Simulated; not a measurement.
# La4O4Se3, r2SCAN: a self-consistent calculation at fixed positions

Program: an electronic-structure code (development build), plane waves with its own PAW datasets. The cell is strained, with displaced atoms. It was generated, and needn't be a real material.

## Input

Lengths are in Å, energies in eV and positions fractional. Keys for the starting density, mixing and convergence are left out.

```yaml
crystal:
  lattice:
    - [0.00911, 0.030708, 4.200751]
    - [-0.094183, -8.820703, -0.064321]
    - [6.841157, 0.087894, 2.115073]
  atoms:
    - { symbol: La, position: [0.98257, 0.505302, 0.025032] }
    - { symbol: O, position: [0.380297, 0.49391, 0.242625] }
    - { symbol: Se, position: [0.680434, 0.997162, 0.612943] }
    - { symbol: Se, position: [0.617327, 0.641413, 0.71224] }
    - { symbol: Se, position: [0.646497, 0.351383, 0.700758] }
    - { symbol: La, position: [0.310701, 0.766093, 0.373552] }
    - { symbol: La, position: [0.313327, 0.230901, 0.368346] }
    - { symbol: La, position: [0.989056, 0.003683, 0.996749] }
    - { symbol: O, position: [0.892551, 0.753329, 0.185287] }
    - { symbol: O, position: [0.884262, 0.240631, 0.19038] }
    - { symbol: O, position: [0.416065, 0.997914, 0.171128] }
kpoints:
  mp_grid: { grid: [5, 2, 3], shift: [0.0, 0.5, 0.5] }
magnetization:
  spin_polarized: false
scf:
  occupations: { method: cold, width: 0.0251 }
  lower_state_search: "off"
hamiltonian:
  pseudopotentials: { kind: paw }
  xc: r2scan
basis:
  ecutwfc: 500
```

## Result

- Free energy: -43790.6788 eV per cell, -3980.9708 eV per atom (its zero depends on the PAW datasets)
- Energy extrapolated to zero smearing: -43790.6788 eV per cell
- Valence electrons: 116
- k-points at the start of the run: 15
- Spin: not polarised

Electrons near each atom are the smooth valence density's integral over a sphere (radii in Å: La 1.40, O 0.95, Se 1.40). The spheres may overlap, only waves up to 11 Å⁻¹ are summed, and the values aren't ionic charges.

| Atom | Electrons |
|---|---|
| La 1 | 8.08 |
| O 2 | 5.63 |
| Se 3 | 15.03 |
| Se 4 | 15.01 |
| Se 5 | 15.00 |
| La 6 | 8.10 |
| La 7 | 8.15 |
| La 8 | 8.12 |
| O 9 | 5.67 |
| O 10 | 5.68 |
| O 11 | 5.70 |

Long-wave Fourier components of the smooth valence density, as the integral over the cell of the density times exp(-iG·r), in electrons:

| h k l | d, Å | Re | Im |
|---|---|---|---|
| 0 1 0 | 8.819 | -0.87 | -0.19 |
| 0 0 1 | 6.835 | -6.51 | 2.56 |
| 0 1 -1 | 5.459 | -4.23 | 7.80 |
| 0 1 1 | 5.348 | -4.90 | -6.19 |
| 0 2 0 | 4.409 | 7.02 | -0.64 |
| 1 0 1 | 4.020 | -8.87 | -21.4 |
| 1 0 0 | 4.011 | -15.7 | 21.0 |
| 0 2 -1 | 3.742 | 9.09 | -10.6 |
| 1 -1 1 | 3.686 | 3.03 | 0.35 |
| 0 2 1 | 3.670 | 9.01 | 7.15 |
| 1 -1 0 | 3.661 | 2.72 | 0.87 |
| 1 1 0 | 3.640 | 5.41 | -0.67 |
| 1 1 1 | 3.630 | 4.36 | 2.72 |
| 0 0 2 | 3.418 | -23.9 | -27.0 |

This state isn't known to be the ground state.
